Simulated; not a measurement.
# Hf, r2SCAN: a self-consistent calculation at fixed positions

Program: an electronic-structure code (development build), plane waves with its own PAW datasets. The system is an isolated atom, molecule or cluster in a periodic box.

## Input

Lengths are in Å, energies in eV and positions fractional. Keys for the starting density, mixing and convergence are left out.

```yaml
crystal:
  lattice:
    - [10.180014, 0.0, 0.0]
    - [0.0, 10.180014, 0.0]
    - [0.0, 0.0, 10.180014]
  atoms:
    - { symbol: Hf, position: [0.5, 0.5, 0.5], spin: -4.0 }
kpoints:
  mp_grid: { grid: [1, 1, 1], shift: [0.0, 0.0, 0.0] }
magnetization:
  spin_polarized: true
scf:
  occupations: { method: fermi_dirac }
  lower_state_search: "off"
hamiltonian:
  pseudopotentials: { kind: paw }
  xc: r2scan
basis:
  ecutwfc: 500
```

## Result

- Free energy: -15726.7115 eV per cell, -15726.7115 eV per atom (its zero depends on the PAW datasets)
- Valence electrons: 26
- Spin: collinear
- Total spin moment of the cell: about -2.0 μB

Electrons near each atom are the smooth valence density's integral over a sphere (radii in Å: Hf 1.40). The spheres may overlap, only waves up to 11 Å⁻¹ are summed, and the values aren't ionic charges. The spin moments are the program's own, from other spheres that don't overlap.

| Atom | Electrons | Spin moment, μB |
|---|---|---|
| Hf 1 | 23.69 | -2.00 |

Long-wave Fourier components of the smooth valence density, as its integral over the cell times exp(-iG·r), in electrons:

| h k l | d, Å | Re | Im |
|---|---|---|---|
| 0 0 1 | 10.180 | -24.8 | 0.00 |
| 0 1 0 | 10.180 | -24.8 | 0.00 |
| 1 0 0 | 10.180 | -24.8 | 0.00 |
| 0 1 1 | 7.198 | 23.7 | 0.00 |
| 0 1 -1 | 7.198 | 23.7 | 0.00 |
| 1 0 1 | 7.198 | 23.7 | 0.00 |
| 1 0 -1 | 7.198 | 23.7 | 0.00 |
| 1 1 0 | 7.198 | 23.7 | 0.00 |
| 1 -1 0 | 7.198 | 23.7 | 0.00 |
| 1 1 1 | 5.877 | -22.8 | 0.00 |
| 1 1 -1 | 5.877 | -22.8 | 0.00 |
| 1 -1 1 | 5.877 | -22.8 | 0.00 |
| 1 -1 -1 | 5.877 | -22.8 | 0.00 |
| 0 0 2 | 5.090 | 22.0 | 0.00 |

This state isn't known to be the ground state.
